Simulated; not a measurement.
# K2Ho2S4, PBE: a self-consistent calculation at fixed positions

Program: an electronic-structure code (development build), plane waves with its own PAW datasets. The cell is a slab in vacuum. It was generated, and needn't be a real material.

## Input

Lengths are in Å, energies in eV and positions fractional. Keys for the starting density, mixing and convergence are left out.

```yaml
crystal:
  lattice:
    - [3.831242, 0.0, 0.0]
    - [-1.706661, -7.193638, 0.0]
    - [0.0, 0.0, 18.423429]
  atoms:
    - { symbol: K, position: [0.595572, 0.082457, 0.162806] }
    - { symbol: K, position: [0.154108, 0.18454, 0.333329] }
    - { symbol: Ho, position: [0.334061, 0.532162, 0.064827] }
    - { symbol: Ho, position: [0.89646, 0.634103, 0.248795] }
    - { symbol: S, position: [0.951259, 0.769773, 0.116608] }
    - { symbol: S, position: [0.502803, 0.85992, 0.300797] }
    - { symbol: S, position: [0.716132, 0.309239, 0.020448] }
    - { symbol: S, position: [0.282115, 0.396428, 0.200162] }
kpoints:
  mp_grid: { grid: [5, 3, 1], shift: [0.0, 0.5, 0.0] }
magnetization:
  spin_polarized: false
scf:
  occupations: { method: fermi_dirac }
  lower_state_search: "off"
hamiltonian:
  pseudopotentials: { kind: paw }
  xc: pbe
basis:
  ecutwfc: 420
```

## Result

- Free energy: -29328.6032 eV per cell, -3666.0754 eV per atom (its zero depends on the PAW datasets)
- Energy extrapolated to zero smearing: -29327.9113 eV per cell
- Valence electrons: 84
- k-points at the start of the run: 8
- Spin: not polarised

Electrons near each atom are the smooth valence density's integral over a sphere (radii in Å: K 1.40, Ho 1.40, S 1.32). The spheres may overlap, only waves up to 11 Å⁻¹ are summed, and the values aren't ionic charges.

| Atom | Electrons |
|---|---|
| K 1 | 7.91 |
| K 2 | 7.87 |
| Ho 3 | 18.96 |
| Ho 4 | 18.99 |
| S 5 | 5.37 |
| S 6 | 5.35 |
| S 7 | 5.25 |
| S 8 | 5.43 |

Long-wave Fourier components of the smooth valence density, as the integral over the cell of the density times exp(-iG·r), in electrons:

| h k l | d, Å | Re | Im |
|---|---|---|---|
| 0 0 1 | 18.423 | 29.7 | -59.9 |
| 0 0 2 | 9.212 | -17.3 | -21.8 |
| 0 1 0 | 7.194 | -23.2 | 8.24 |
| 0 1 1 | 6.701 | -8.79 | 13.4 |
| 0 1 -1 | 6.701 | -28.7 | -10.3 |
| 0 0 3 | 6.141 | 7.57 | 0.62 |
| 0 1 2 | 5.670 | -0.53 | 3.49 |
| 0 1 -2 | 5.670 | -10.4 | -24.7 |
| 0 1 3 | 4.671 | -12.9 | 0.16 |
| 0 1 -3 | 4.671 | 2.86 | -6.99 |
| 0 0 4 | 4.606 | 10.8 | -19.8 |
| 0 1 4 | 3.879 | -11.4 | 21.9 |
| 0 1 -4 | 3.879 | -20.3 | -3.27 |
| 1 0 0 | 3.728 | 1.24 | -4.33 |

This state isn't known to be the ground state. Spin polarisation was switched off, and a magnetic state may lie much lower.
